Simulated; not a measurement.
# ErV2O8K3, a composed functional: a self-consistent calculation at fixed positions

Program: an electronic-structure code (development build), plane waves with its own PAW datasets. The cell is disordered. It was generated, and needn't be a real material.

## Input

Lengths are in Å, energies in eV and positions fractional. Keys for the starting density, mixing and convergence are left out.

```yaml
crystal:
  lattice:
    - [6.116636, 0.589626, 2.043963]
    - [-1.331159, 6.532094, 0.677287]
    - [0.745128, -1.375921, 5.746487]
  atoms:
    - { symbol: Er, position: [0.001792, 0.617883, 0.961676] }
    - { symbol: V, position: [0.210646, 0.282063, 0.540029] }
    - { symbol: V, position: [0.517242, 0.95516, 0.590098] }
    - { symbol: O, position: [0.971438, 0.2854, 0.178923] }
    - { symbol: O, position: [0.751333, 0.430433, 0.410225] }
    - { symbol: O, position: [0.026214, 0.464149, 0.390876] }
    - { symbol: O, position: [0.145834, 0.959242, 0.850502] }
    - { symbol: O, position: [0.400817, 0.007132, 0.29373] }
    - { symbol: O, position: [0.205151, 0.214942, 0.906146] }
    - { symbol: O, position: [0.500728, 0.381259, 0.654818] }
    - { symbol: O, position: [0.517857, 0.476086, 0.348955] }
    - { symbol: K, position: [0.690744, 0.203133, 0.967061] }
    - { symbol: K, position: [0.008456, 0.848978, 0.497078] }
    - { symbol: K, position: [0.499215, 0.684265, 0.980866] }
kpoints:
  mp_grid: { grid: [3, 3, 4], shift: [0.5, 0.5, 0.5] }
magnetization:
  spin_polarized: false
scf:
  occupations: { method: fermi_dirac }
  lower_state_search: standard
hamiltonian:
  pseudopotentials: { kind: paw }
  xc: { exchange: r2scan, correlation: pbe }
basis:
  ecutwfc: 500
```

## Result

- Free energy: -27079.5492 eV per cell, -1934.2535 eV per atom (its zero depends on the PAW datasets)
- Energy extrapolated to zero smearing: -27079.1996 eV per cell
- Valence electrons: 123
- k-points at the start of the run: 18
- Spin: not polarised

Electrons near each atom are the smooth valence density's integral over a sphere (radii in Å: Er 1.40, V 1.40, O 0.95, K 1.40). The spheres may overlap, only waves up to 11 Å⁻¹ are summed, and the values aren't ionic charges.

| Atom | Electrons |
|---|---|
| Er 1 | 19.92 |
| V 2 | 11.72 |
| V 3 | 11.61 |
| O 4 | 5.46 |
| O 5 | 5.43 |
| O 6 | 5.52 |
| O 7 | 5.53 |
| O 8 | 5.58 |
| O 9 | 5.43 |
| O 10 | 5.46 |
| O 11 | 5.49 |
| K 12 | 7.93 |
| K 13 | 7.96 |
| K 14 | 7.92 |

Long-wave Fourier components of the smooth valence density, as its integral over the cell times exp(-iG·r), in electrons:

| h k l | d, Å | Re | Im |
|---|---|---|---|
| 0 1 0 | 6.622 | -11.3 | -7.21 |
| 1 0 0 | 5.931 | 8.10 | -10.4 |
| 0 0 1 | 5.402 | -1.27 | 6.12 |
| 1 0 1 | 5.136 | 24.4 | 3.45 |
| 0 1 -1 | 4.500 | -4.46 | 3.72 |
| 1 -1 0 | 4.432 | -11.0 | -14.2 |
| 1 1 0 | 4.404 | -20.0 | -2.11 |
| 1 -1 1 | 4.356 | -10.2 | 4.32 |
| 0 1 1 | 3.930 | -11.3 | 20.6 |
| 1 1 1 | 3.814 | -4.51 | 0.08 |
| 1 0 -1 | 3.381 | 8.65 | 6.10 |
| 0 2 0 | 3.311 | 3.44 | 4.55 |
| 2 0 1 | 3.187 | 16.0 | -3.85 |
| 1 1 -1 | 3.117 | 14.4 | 5.53 |

This state isn't known to be the ground state.
